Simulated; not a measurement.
# ZnF6Sn, PBE with spin-orbit coupling: a self-consistent calculation at fixed positions

Program: an electronic-structure code (development build), plane waves with its own PAW datasets. The cell matches entry 1537433 of the Crystallography Open Database, at 1.001 times its volume per atom.

## Input

Lengths are in Å, energies in eV and positions fractional. Keys for the starting density, mixing and convergence are left out.

```yaml
crystal:
  lattice:
    - [5.217779, 0.0, 0.0]
    - [-2.608889, 4.518731, 0.0]
    - [-2.608889, 1.506244, 4.601899]
  atoms:
    - { symbol: Zn, position: [0.5, 0.5, 0.5] }
    - { symbol: F, position: [0.421, 0.981, 0.249] }
    - { symbol: F, position: [0.019, 0.191, 0.249] }
    - { symbol: F, position: [0.809, 0.579, 0.249] }
    - { symbol: F, position: [0.579, 0.019, 0.751] }
    - { symbol: F, position: [0.981, 0.809, 0.751] }
    - { symbol: F, position: [0.191, 0.421, 0.751] }
    - { symbol: Sn, position: [0.0, 0.0, 0.0] }
kpoints:
  mp_grid: { grid: [4, 4, 4], shift: [0.0, 0.0, 0.0] }
magnetization:
  noncollinear: true
  spin_orbit: true
scf:
  occupations: { method: gaussian, width: 0.0528 }
hamiltonian:
  pseudopotentials: { kind: paw_fr }
  xc: pbe
basis:
  ecutwfc: 420
```

## Result

- Free energy: -14196.3304 eV per cell, -1774.5413 eV per atom (its zero depends on the PAW datasets)
- Energy extrapolated to zero smearing: -14196.3304 eV per cell
- Valence electrons: 68
- k-points at the start of the run: 64 (the crystal's symmetry wasn't imposed)
- Spin: spinor wavefunctions, with every site's spin moment under 0.01 μB

Electrons near each atom are the smooth valence density's integral over a sphere (radii in Å: Zn 1.40, F 0.96, Sn 1.40). The spheres may overlap, only waves up to 11 Å⁻¹ are summed, and the values aren't ionic charges.

| Atom | Electrons |
|---|---|
| Zn 1 | 10.47 |
| F 2 | 6.69 |
| F 3 | 6.69 |
| F 4 | 6.69 |
| F 5 | 6.69 |
| F 6 | 6.69 |
| F 7 | 6.69 |
| Sn 8 | 12.87 |

Long-wave Fourier components of the smooth valence density, as its integral over the cell times exp(-iG·r), in electrons:

| h k l | d, Å | Re | Im |
|---|---|---|---|
| 0 0 1 | 4.602 | 0.88 | 0.00 |
| 0 1 0 | 4.295 | 6.49 | 0.00 |
| 1 0 0 | 4.295 | 6.49 | 0.00 |
| 1 -1 -1 | 4.295 | 6.49 | 0.00 |
| 0 1 1 | 3.781 | 14.4 | 0.00 |
| 1 0 -1 | 3.781 | 14.4 | 0.00 |
| 1 -1 0 | 3.781 | 14.4 | 0.00 |
| 0 1 -1 | 2.743 | 18.9 | 0.00 |
| 1 0 1 | 2.743 | 18.9 | 0.00 |
| 1 -1 -2 | 2.743 | 18.9 | 0.00 |
| 1 1 0 | 2.609 | 1.49 | 0.00 |
| 1 -2 -1 | 2.609 | 1.49 | 0.00 |
| 2 -1 -1 | 2.609 | 1.49 | 0.00 |
| 0 1 2 | 2.356 | -5.36 | 0.00 |

This state isn't known to be the ground state.
